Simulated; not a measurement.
# ISr2Te, PBE: a self-consistent calculation at fixed positions

Program: an electronic-structure code (development build), plane waves with its own PAW datasets. The cell is a known structure type with other elements put in, at an estimated volume. It was generated, and needn't be a real material.

## Input

Lengths are in Å, energies in eV and positions fractional. Keys for the starting density, mixing and convergence are left out.

```yaml
crystal:
  lattice:
    - [4.314188, 0.0, 0.0]
    - [-2.157094, 3.736201, 0.0]
    - [0.0, -2.490797, 8.278492]
  atoms:
    - { symbol: I, position: [0.0, 0.0, 0.0] }
    - { symbol: Sr, position: [0.22397, 0.44794, 0.67191] }
    - { symbol: Sr, position: [0.77603, 0.55206, 0.32809] }
    - { symbol: Te, position: [0.5, 0.0, 0.5] }
kpoints:
  mp_grid: { grid: [5, 5, 2], shift: [0.0, 0.5, 0.5] }
magnetization:
  spin_polarized: false
scf:
  occupations: { method: cold, width: 0.0709 }
  lower_state_search: "off"
hamiltonian:
  pseudopotentials: { kind: paw }
  xc: pbe
basis:
  ecutwfc: 420
```

## Result

- Free energy: -21585.0434 eV per cell, -5396.2609 eV per atom (its zero depends on the PAW datasets)
- Energy extrapolated to zero smearing: -21585.0431 eV per cell
- Valence electrons: 53
- k-points at the start of the run: 15
- Spin: not polarised

Electrons near each atom are the smooth valence density's integral over a sphere (radii in Å: I 1.40, Sr 1.40, Te 1.40). The spheres may overlap, only waves up to 11 Å⁻¹ are summed, and the values aren't ionic charges.

| Atom | Electrons |
|---|---|
| I 1 | 15.11 |
| Sr 2 | 8.24 |
| Sr 3 | 8.24 |
| Te 4 | 14.55 |

Long-wave Fourier components of the smooth valence density, as its integral over the cell times exp(-iG·r), in electrons:

| h k l | d, Å | Re | Im |
|---|---|---|---|
| 0 0 1 | 8.278 | -7.36 | 0.00 |
| 0 0 2 | 4.139 | 17.8 | 0.00 |
| 0 1 -1 | 3.695 | 2.66 | 0.00 |
| 1 0 0 | 3.695 | 2.66 | 0.00 |
| 1 -1 0 | 3.695 | 2.66 | 0.00 |
| 0 1 0 | 3.578 | 11.9 | 0.00 |
| 1 0 -1 | 3.578 | 11.9 | 0.00 |
| 1 -1 1 | 3.578 | 11.9 | 0.00 |
| 0 1 -2 | 3.201 | 28.5 | 0.00 |
| 1 0 1 | 3.201 | 28.5 | 0.00 |
| 1 -1 -1 | 3.201 | 28.5 | 0.00 |
| 0 1 1 | 2.986 | 7.39 | 0.00 |
| 1 0 -2 | 2.986 | 7.40 | 0.00 |
| 1 -1 2 | 2.986 | 7.40 | 0.00 |

This state isn't known to be the ground state.
